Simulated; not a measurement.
# Ru3Zr3Si3, PBE: a self-consistent calculation at fixed positions

Program: an electronic-structure code (development build), plane waves with its own PAW datasets. The cell is strained, with displaced atoms. It was generated, and needn't be a real material.

## Input

Lengths are in Å, energies in eV and positions fractional. Keys for the starting density, mixing and convergence are left out.

```yaml
crystal:
  lattice:
    - [3.408281, 5.824084, 0.027947]
    - [-3.356988, 5.794469, -0.06015]
    - [0.048395, -0.010214, 3.608131]
  atoms:
    - { symbol: Ru, position: [0.287642, 0.721317, 0.02429] }
    - { symbol: Ru, position: [0.735074, 0.97447, 0.004855] }
    - { symbol: Ru, position: [0.044769, 0.256181, 0.008271] }
    - { symbol: Zr, position: [0.561635, 0.412957, 0.553166] }
    - { symbol: Zr, position: [0.411524, 0.999113, 0.421554] }
    - { symbol: Zr, position: [0.966539, 0.578434, 0.559763] }
    - { symbol: Si, position: [0.000799, 0.983189, 0.487379] }
    - { symbol: Si, position: [0.308486, 0.422444, 0.950259] }
    - { symbol: Si, position: [0.686028, 0.647282, 0.025415] }
kpoints:
  mp_grid: { grid: [3, 3, 5], shift: [0.0, 0.0, 0.5] }
magnetization:
  spin_polarized: false
scf:
  occupations: { method: fermi_dirac }
  lower_state_search: "off"
hamiltonian:
  pseudopotentials: { kind: paw }
  xc: pbe
basis:
  ecutwfc: 420
```

## Result

- Free energy: -32096.6357 eV per cell, -3566.2929 eV per atom (its zero depends on the PAW datasets)
- Energy extrapolated to zero smearing: -32096.5375 eV per cell
- Valence electrons: 96
- k-points at the start of the run: 23
- Spin: not polarised

Electrons near each atom are the smooth valence density's integral over a sphere (radii in Å: Ru 1.40, Zr 1.40, Si 1.40). The spheres may overlap, only waves up to 11 Å⁻¹ are summed, and the values aren't ionic charges.

| Atom | Electrons |
|---|---|
| Ru 1 | 15.82 |
| Ru 2 | 15.33 |
| Ru 3 | 15.35 |
| Zr 4 | 10.45 |
| Zr 5 | 10.23 |
| Zr 6 | 10.51 |
| Si 7 | 3.57 |
| Si 8 | 5.00 |
| Si 9 | 4.17 |

Long-wave Fourier components of the smooth valence density, as its integral over the cell times exp(-iG·r), in electrons:

| h k l | d, Å | Re | Im |
|---|---|---|---|
| 1 0 0 | 5.868 | 1.70 | -3.02 |
| 0 1 0 | 5.822 | 1.97 | 2.89 |
| 1 1 0 | 5.809 | -0.94 | -0.76 |
| 0 0 1 | 3.607 | 15.3 | -0.85 |
| 1 -1 0 | 3.382 | -9.32 | 12.6 |
| 2 1 0 | 3.374 | -25.3 | -15.2 |
| 1 2 0 | 3.348 | -17.9 | 10.6 |
| 0 1 -1 | 3.102 | 7.94 | 9.04 |
| 1 0 1 | 3.101 | 5.06 | -0.43 |
| 1 1 -1 | 3.072 | 9.96 | -0.93 |
| 1 1 1 | 3.057 | 3.21 | 0.98 |
| 1 0 -1 | 3.046 | 12.0 | -5.41 |
| 0 1 1 | 3.032 | 10.6 | -5.02 |
| 2 0 0 | 2.934 | 1.66 | 1.01 |

This state isn't known to be the ground state.
